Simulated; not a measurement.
# Li4Mn2Si2O8, PBEsol: a self-consistent calculation at fixed positions

Program: an electronic-structure code (development build), plane waves with its own PAW datasets. The cell is a slab in vacuum. It was generated, and needn't be a real material.

## Input

Lengths are in Å, energies in eV and positions fractional. Keys for the starting density, mixing and convergence are left out.

```yaml
crystal:
  lattice:
    - [5.5323, 0.0, 0.0]
    - [0.005163, 5.098653, 0.0]
    - [0.0, 0.0, 22.24048315]
  atoms:
    - { symbol: Li, position: [0.830368, 0.990711, 0.54346099] }
    - { symbol: Li, position: [0.1706, 0.503958, 0.54302783] }
    - { symbol: Li, position: [0.835536, 0.991356, 0.39467926] }
    - { symbol: Li, position: [0.175461, 0.494176, 0.39713723] }
    - { symbol: Mn, position: [0.33253, 0.988973, 0.47010433] }
    - { symbol: Mn, position: [0.666612, 0.494082, 0.61781406] }
    - { symbol: Si, position: [0.318552, 0.985481, 0.61265611] }
    - { symbol: Si, position: [0.674661, 0.48159, 0.4689691] }
    - { symbol: O, position: [0.689934, 0.153146, 0.47039286] }
    - { symbol: O, position: [0.321741, 0.653021, 0.61461696] }
    - { symbol: O, position: [0.381319, 0.582904, 0.47121267] }
    - { symbol: O, position: [0.616182, 0.079872, 0.6140508] }
    - { symbol: O, position: [0.181623, 0.095377, 0.55321072] }
    - { symbol: O, position: [0.810131, 0.607158, 0.530746] }
    - { symbol: O, position: [0.172388, 0.100355, 0.38218594] }
    - { symbol: O, position: [0.833203, 0.593458, 0.40609913] }
kpoints:
  mp_grid: { grid: [3, 4, 1], shift: [0.0, 0.5, 0.0] }
magnetization:
  spin_polarized: false
scf:
  occupations: { method: fermi_dirac }
  lower_state_search: "off"
hamiltonian:
  pseudopotentials: { kind: paw }
  xc: pbesol
efield:
  axis: 3
  dipole_correction: true
basis:
  ecutwfc: 420
```

## Result

- Free energy: -14280.8812 eV per cell, -892.5551 eV per atom (its zero depends on the PAW datasets)
- Energy extrapolated to zero smearing: -14280.5148 eV per cell
- Valence electrons: 98
- k-points at the start of the run: 6
- Spin: not polarised

Electrons near each atom are the smooth valence density's integral over a sphere (radii in Å: Li 1.40, Mn 1.40, Si 1.40, O 0.95). The spheres may overlap, only waves up to 11 Å⁻¹ are summed, and the values aren't ionic charges.

| Atom | Electrons |
|---|---|
| Li 1 | 3.43 |
| Li 2 | 3.30 |
| Li 3 | 3.05 |
| Li 4 | 3.05 |
| Mn 5 | 14.13 |
| Mn 6 | 14.03 |
| Si 7 | 5.51 |
| Si 8 | 6.08 |
| O 9 | 5.73 |
| O 10 | 5.68 |
| O 11 | 5.72 |
| O 12 | 5.66 |
| O 13 | 5.76 |
| O 14 | 5.72 |
| O 15 | 5.41 |
| O 16 | 5.66 |

Long-wave Fourier components of the smooth valence density, as its integral over the cell times exp(-iG·r), in electrons:

| h k l | d, Å | Re | Im |
|---|---|---|---|
| 0 0 1 | 22.241 | -84.3 | 8.41 |
| 0 0 2 | 11.120 | 50.4 | -10.7 |
| 0 0 3 | 7.413 | -12.6 | 4.82 |
| 0 0 4 | 5.560 | -12.7 | 5.92 |
| 1 0 0 | 5.532 | -13.4 | -0.07 |
| 1 0 1 | 5.369 | 4.82 | -8.52 |
| 1 0 -1 | 5.369 | 18.0 | 11.1 |
| 0 1 0 | 5.099 | 0.15 | 0.82 |
| 0 1 1 | 4.970 | -3.19 | -8.26 |
| 0 1 -1 | 4.970 | -0.29 | 6.52 |
| 1 0 2 | 4.953 | 3.02 | 8.50 |
| 1 0 -2 | 4.953 | -16.2 | -17.2 |
| 0 1 2 | 4.635 | 7.46 | 11.8 |
| 0 1 -2 | 4.635 | 3.82 | -9.94 |

This state isn't known to be the ground state.
